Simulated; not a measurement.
# PtTl, PBE: a self-consistent calculation at fixed positions

Program: an electronic-structure code (development build), plane waves with its own PAW datasets. The cell is a known structure type with other elements put in, then strained and with its atoms displaced. It was generated, and needn't be a real material.

## Input

Lengths are in Å, energies in eV and positions fractional. Keys for the starting density, mixing and convergence are left out.

```yaml
crystal:
  lattice:
    - [-0.006929, 2.831638, 2.820758]
    - [2.808755, 0.007545, 2.806284]
    - [2.822535, 2.830943, -0.006235]
  atoms:
    - { symbol: Pt, position: [0.942596, 0.072339, 0.973009] }
    - { symbol: Tl, position: [0.238835, 0.238541, 0.259388] }
kpoints:
  mp_grid: { grid: [6, 6, 6], shift: [0.5, 0.5, 0.5] }
magnetization:
  spin_polarized: false
scf:
  occupations: { method: fermi_dirac }
  lower_state_search: "off"
hamiltonian:
  pseudopotentials: { kind: paw }
  xc: pbe
basis:
  ecutwfc: 420
```

## Result

- Free energy: -23964.4707 eV per cell, -11982.2354 eV per atom (its zero depends on the PAW datasets)
- Energy extrapolated to zero smearing: -23964.4627 eV per cell
- Valence electrons: 31
- k-points at the start of the run: 108
- Spin: not polarised

Electrons near each atom are the smooth valence density's integral over a sphere (radii in Å: Pt 1.40, Tl 1.40). The spheres may overlap, only waves up to 11 Å⁻¹ are summed, and the values aren't ionic charges.

| Atom | Electrons |
|---|---|
| Pt 1 | 17.46 |
| Tl 2 | 11.94 |

Long-wave Fourier components of the smooth valence density, as its integral over the cell times exp(-iG·r), in electrons:

| h k l | d, Å | Re | Im |
|---|---|---|---|
| 1 0 0 | 3.266 | 11.5 | -3.30 |
| 0 0 1 | 3.265 | 11.1 | -5.48 |
| 1 1 1 | 3.255 | 11.1 | 8.32 |
| 0 1 0 | 3.244 | 11.0 | -12.6 |
| 1 0 1 | 2.828 | 2.43 | 5.15 |
| 0 1 1 | 2.819 | 3.42 | -2.98 |
| 1 1 0 | 2.817 | 3.85 | -1.88 |
| 1 0 -1 | 2.000 | 10.1 | 1.71 |
| 1 1 2 | 1.999 | 10.0 | 1.65 |
| 2 1 1 | 1.998 | 9.58 | 3.29 |
| 1 -1 0 | 1.994 | 8.17 | 4.63 |
| 0 1 -1 | 1.993 | 8.92 | -3.22 |
| 1 2 1 | 1.985 | 9.60 | -1.75 |
| 2 0 1 | 1.705 | 2.72 | 6.30 |

This state isn't known to be the ground state.
